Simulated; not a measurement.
# Mg2Ba2Ge2, r2SCAN: a self-consistent calculation at fixed positions

Program: an electronic-structure code (development build), plane waves with its own PAW datasets. The cell is strained, with displaced atoms. It was generated, and needn't be a real material.

## Input

Lengths are in Å, energies in eV and positions fractional. Keys for the starting density, mixing and convergence are left out.

```yaml
crystal:
  lattice:
    - [4.579793, 0.021826, -0.035345]
    - [0.021826, 4.596073, -0.009003]
    - [-0.060331, -0.015367, 7.799629]
  atoms:
    - { symbol: Mg, position: [0.969122, 0.003132, 0.999434] }
    - { symbol: Mg, position: [0.475844, 0.502902, 0.006226] }
    - { symbol: Ba, position: [0.484719, 0.991336, 0.64765] }
    - { symbol: Ba, position: [0.003595, 0.535493, 0.308248] }
    - { symbol: Ge, position: [0.500352, 0.027861, 0.224239] }
    - { symbol: Ge, position: [0.974671, 0.497216, 0.799522] }
kpoints:
  mp_grid: { grid: [4, 4, 3], shift: [0.0, 0.0, 0.0] }
magnetization:
  spin_polarized: false
scf:
  occupations: { method: fermi_dirac }
  lower_state_search: "off"
hamiltonian:
  pseudopotentials: { kind: paw }
  xc: r2scan
basis:
  ecutwfc: 500
```

## Result

- Free energy: -24391.0237 eV per cell, -4065.1706 eV per atom (its zero depends on the PAW datasets)
- Energy extrapolated to zero smearing: -24391.0137 eV per cell
- Valence electrons: 68
- k-points at the start of the run: 26
- Spin: not polarised

Electrons near each atom are the smooth valence density's integral over a sphere (radii in Å: Mg 1.40, Ba 1.40, Ge 1.40). The spheres may overlap, only waves up to 11 Å⁻¹ are summed, and the values aren't ionic charges.

| Atom | Electrons |
|---|---|
| Mg 1 | 8.98 |
| Mg 2 | 8.98 |
| Ba 3 | 7.37 |
| Ba 4 | 7.44 |
| Ge 5 | 13.01 |
| Ge 6 | 12.97 |

Long-wave Fourier components of the smooth valence density, as the integral over the cell of the density times exp(-iG·r), in electrons:

| h k l | d, Å | Re | Im |
|---|---|---|---|
| 0 0 1 | 7.799 | 17.0 | -1.92 |
| 0 1 0 | 4.596 | -0.06 | -0.65 |
| 1 0 0 | 4.579 | -0.16 | 1.56 |
| 1 0 -1 | 3.976 | 4.23 | -12.0 |
| 0 1 -1 | 3.966 | -2.04 | 11.6 |
| 0 1 1 | 3.953 | -3.85 | -13.5 |
| 1 0 1 | 3.922 | 1.31 | 14.4 |
| 0 0 2 | 3.899 | -9.38 | 0.94 |
| 1 1 0 | 3.259 | -13.3 | 2.61 |
| 1 -1 0 | 3.229 | -13.4 | -1.32 |
| 1 1 -1 | 3.022 | 8.36 | 1.47 |
| 1 1 1 | 2.993 | 17.4 | 2.41 |
| 1 -1 -1 | 2.992 | 13.6 | 1.93 |
| 1 0 -2 | 2.992 | 1.05 | -15.6 |

This state isn't known to be the ground state.
